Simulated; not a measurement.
# In8Co4, r2SCAN: a self-consistent calculation at fixed positions

Program: an electronic-structure code (development build), plane waves with its own PAW datasets. The cell is a crystal's, with a point defect. It was generated, and needn't be a real material.

## Input

Lengths are in Å, energies in eV and positions fractional. Keys for the starting density, mixing and convergence are left out.

```yaml
crystal:
  lattice:
    - [-4.66593, 0.140285, 2.570246]
    - [-0.013572, 0.095249, 5.116334]
    - [-0.182665, 8.954562, 2.719073]
  atoms:
    - { symbol: In, position: [0.671852, 0.507976, 0.434156] }
    - { symbol: In, position: [0.746844, 0.691791, 0.084323] }
    - { symbol: In, position: [0.303467, 0.423177, 0.577864] }
    - { symbol: Co, position: [0.28743, 0.192863, 0.956328] }
    - { symbol: In, position: [0.03332, 0.981401, 0.249734] }
    - { symbol: In, position: [0.475531, 0.240667, 0.291928] }
    - { symbol: In, position: [0.992715, 0.971975, 0.732128] }
    - { symbol: In, position: [0.522848, 0.80144, 0.705877] }
    - { symbol: Co, position: [0.70806, 0.319833, 0.997925] }
    - { symbol: Co, position: [0.706722, 0.046594, 0.487788] }
    - { symbol: Co, position: [0.234429, 0.725736, 0.004453] }
    - { symbol: In, position: [0.247032, 0.916707, 0.484446] }
kpoints:
  mp_grid: { grid: [4, 4, 2], shift: [0.0, 0.5, 0.5] }
magnetization:
  spin_polarized: false
scf:
  occupations: { method: fermi_dirac }
  lower_state_search: "off"
hamiltonian:
  pseudopotentials: { kind: paw }
  xc: r2scan
basis:
  ecutwfc: 500
```

## Result

- Free energy: -65403.7309 eV per cell, -5450.3109 eV per atom (its zero depends on the PAW datasets)
- Energy extrapolated to zero smearing: -65403.5072 eV per cell
- Valence electrons: 172
- k-points at the start of the run: 16
- Spin: not polarised

Electrons near each atom are the smooth valence density's integral over a sphere (radii in Å: In 1.40, Co 1.39). The spheres may overlap, only waves up to 11 Å⁻¹ are summed, and the values aren't ionic charges.

| Atom | Electrons |
|---|---|
| In 1 | 12.27 |
| In 2 | 11.61 |
| In 3 | 12.16 |
| Co 4 | 16.27 |
| In 5 | 11.74 |
| In 6 | 12.04 |
| In 7 | 11.70 |
| In 8 | 11.85 |
| Co 9 | 16.57 |
| Co 10 | 17.92 |
| Co 11 | 16.58 |
| In 12 | 12.54 |

Long-wave Fourier components of the smooth valence density, as its integral over the cell times exp(-iG·r), in electrons:

| h k l | d, Å | Re | Im |
|---|---|---|---|
| 0 0 1 | 8.897 | 1.20 | -3.64 |
| 1 0 0 | 4.656 | -18.0 | -2.80 |
| 0 0 2 | 4.449 | 46.9 | -0.61 |
| 1 1 1 | 4.408 | 5.20 | -16.0 |
| 0 1 1 | 4.353 | -22.0 | 2.03 |
| 0 1 0 | 4.326 | 20.3 | -4.42 |
| 1 1 0 | 4.302 | 25.8 | 4.87 |
| 1 0 1 | 4.194 | 19.6 | -10.1 |
| 1 0 -1 | 4.060 | -1.81 | -9.90 |
| 1 1 2 | 3.672 | 8.37 | 5.54 |
| 0 1 2 | 3.595 | 5.21 | -3.95 |
| 0 1 -1 | 3.550 | -7.26 | -4.52 |
| 1 1 -1 | 3.495 | -4.61 | -5.96 |
| 1 0 2 | 3.282 | -12.6 | -5.01 |

This state isn't known to be the ground state.
